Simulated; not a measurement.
# Ba2Mg2F8, PBE: a self-consistent calculation at fixed positions

Program: an electronic-structure code (development build), plane waves with its own PAW datasets. The cell is disordered. It was generated, and needn't be a real material.

## Input

Lengths are in Å, energies in eV and positions fractional. Keys for the starting density, mixing and convergence are left out.

```yaml
crystal:
  lattice:
    - [5.517683, -0.6613, -0.717685]
    - [-0.013635, 5.537441, -0.009123]
    - [-0.422446, 1.074765, 6.319084]
  atoms:
    - { symbol: Ba, position: [0.919011, 0.41012, 0.937546] }
    - { symbol: Ba, position: [0.189027, 0.866169, 0.32789] }
    - { symbol: Mg, position: [0.675428, 0.549382, 0.42451] }
    - { symbol: Mg, position: [0.413771, 0.867929, 0.848938] }
    - { symbol: F, position: [0.060483, 0.058761, 0.738351] }
    - { symbol: F, position: [0.477637, 0.478144, 0.04139] }
    - { symbol: F, position: [0.691408, 0.877407, 0.160615] }
    - { symbol: F, position: [0.686685, 0.139994, 0.549895] }
    - { symbol: F, position: [0.624358, 0.226734, 0.235254] }
    - { symbol: F, position: [0.079594, 0.345772, 0.38233] }
    - { symbol: F, position: [0.830763, 0.871864, 0.606015] }
    - { symbol: F, position: [0.328485, 0.36039, 0.258662] }
kpoints:
  mp_grid: { grid: [4, 4, 3], shift: [0.5, 0.5, 0.5] }
magnetization:
  spin_polarized: false
scf:
  occupations: { method: fermi_dirac }
  lower_state_search: "off"
hamiltonian:
  pseudopotentials: { kind: paw }
  xc: pbe
basis:
  ecutwfc: 420
```

## Result

- Free energy: -22210.0075 eV per cell, -1850.8340 eV per atom (its zero depends on the PAW datasets)
- Energy extrapolated to zero smearing: -22209.9306 eV per cell
- Valence electrons: 96
- k-points at the start of the run: 24
- Spin: not polarised

Electrons near each atom are the smooth valence density's integral over a sphere (radii in Å: Ba 1.40, Mg 1.40, F 0.96). The spheres may overlap, only waves up to 11 Å⁻¹ are summed, and the values aren't ionic charges.

| Atom | Electrons |
|---|---|
| Ba 1 | 7.33 |
| Ba 2 | 7.32 |
| Mg 3 | 8.83 |
| Mg 4 | 8.72 |
| F 5 | 6.67 |
| F 6 | 6.68 |
| F 7 | 6.68 |
| F 8 | 6.67 |
| F 9 | 6.70 |
| F 10 | 6.67 |
| F 11 | 6.68 |
| F 12 | 6.73 |

Long-wave Fourier components of the smooth valence density, as its integral over the cell times exp(-iG·r), in electrons:

| h k l | d, Å | Re | Im |
|---|---|---|---|
| 0 0 1 | 6.214 | -6.22 | -12.8 |
| 1 0 0 | 5.456 | -6.89 | 10.6 |
| 0 1 0 | 5.439 | 2.49 | -5.85 |
| 1 0 -1 | 4.564 | -9.08 | -18.6 |
| 0 1 1 | 4.422 | -13.7 | 18.6 |
| 1 -1 0 | 4.035 | 5.76 | 4.99 |
| 1 -1 -1 | 3.856 | -2.02 | 8.49 |
| 0 1 -1 | 3.827 | 5.20 | -12.4 |
| 1 0 1 | 3.754 | -8.82 | 1.46 |
| 1 1 0 | 3.692 | 3.49 | -1.94 |
| 1 1 -1 | 3.222 | -12.1 | -7.84 |
| 1 1 1 | 3.129 | 12.2 | -0.61 |
| 0 0 2 | 3.107 | -5.44 | 6.01 |
| 1 -1 1 | 3.052 | -6.33 | -1.11 |

This state isn't known to be the ground state.
